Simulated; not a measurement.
# SrRhF6, PBE with spin-orbit coupling: a self-consistent calculation at fixed positions

Program: an electronic-structure code (development build), plane waves with its own PAW datasets. The cell is a known structure type with other elements put in, at an estimated volume. It was generated, and needn't be a real material.

## Input

Lengths are in Å, energies in eV and positions fractional. Keys for the starting density, mixing and convergence are left out.

```yaml
crystal:
  lattice:
    - [3.595694, 2.075977, 2.255487]
    - [-3.595694, 2.075977, 2.255487]
    - [0.0, -4.151954, 2.255487]
  atoms:
    - { symbol: Sr, position: [0.5, 0.5, 0.5] }
    - { symbol: Rh, position: [0.0, 0.0, 0.0], spin: 1, spin_axis: [0.0, -0.87871, 0.47735] }
    - { symbol: F, position: [0.276, 0.916, 0.276] }
    - { symbol: F, position: [0.276, 0.276, 0.916] }
    - { symbol: F, position: [0.916, 0.276, 0.276] }
    - { symbol: F, position: [0.724, 0.084, 0.724] }
    - { symbol: F, position: [0.084, 0.724, 0.724] }
    - { symbol: F, position: [0.724, 0.724, 0.084] }
kpoints:
  mp_grid: { grid: [4, 4, 4], shift: [0.0, 0.0, 0.0] }
magnetization:
  noncollinear: true
  spin_orbit: true
scf:
  occupations: { method: gaussian, width: 0.0101 }
hamiltonian:
  pseudopotentials: { kind: paw_fr }
  xc: pbe
basis:
  ecutwfc: 420
```

## Result

- Free energy: -14801.7982 eV per cell, -1850.2248 eV per atom (its zero depends on the PAW datasets)
- Energy extrapolated to zero smearing: -14801.7982 eV per cell
- Valence electrons: 69
- k-points at the start of the run: 24
- Spin: spinor wavefunctions
- Total spin moment of the cell: about (0.0, 0.0, 0.8) μB

Electrons near each atom are the smooth valence density's integral over a sphere (radii in Å: Sr 1.40, Rh 1.40, F 0.96). The spheres may overlap, only waves up to 11 Å⁻¹ are summed, and the values aren't ionic charges. The spin moments are the program's own, under a smooth weight round each atom that overlaps its neighbours', so an atom can show some of a neighbour's spin and they needn't add up to the total.

| Atom | Electrons | Spin moment (x, y, z), μB |
|---|---|---|
| Sr 1 | 7.92 | 0.00, 0.00, 0.00 |
| Rh 2 | 18.08 | 0.00, 0.00, 0.45 |
| F 3 | 6.77 | 0.02, -0.01, 0.08 |
| F 4 | 6.77 | 0.00, 0.02, 0.08 |
| F 5 | 6.77 | -0.02, -0.01, 0.08 |
| F 6 | 6.77 | 0.02, -0.01, 0.08 |
| F 7 | 6.77 | -0.02, -0.01, 0.08 |
| F 8 | 6.77 | 0.00, 0.02, 0.08 |

Long-wave Fourier components of the smooth valence density, as its integral over the cell times exp(-iG·r), in electrons:

| h k l | d, Å | Re | Im |
|---|---|---|---|
| 0 0 1 | 4.582 | 13.5 | 0.00 |
| 0 1 0 | 4.582 | 13.5 | 0.00 |
| 1 0 0 | 4.582 | 13.5 | 0.00 |
| 0 1 -1 | 3.596 | 14.1 | 0.00 |
| 1 0 -1 | 3.596 | 14.1 | 0.00 |
| 1 -1 0 | 3.596 | 14.1 | 0.00 |
| 1 1 0 | 2.973 | 12.3 | 0.00 |
| 0 1 1 | 2.973 | 12.3 | 0.00 |
| 1 0 1 | 2.973 | 12.3 | 0.00 |
| 1 1 -1 | 2.829 | 16.9 | 0.00 |
| 1 -1 1 | 2.829 | 16.9 | 0.00 |
| 1 -1 -1 | 2.829 | 16.9 | 0.00 |
| 0 0 2 | 2.291 | -1.61 | 0.00 |
| 0 2 0 | 2.291 | -1.61 | 0.00 |

This state isn't known to be the ground state.
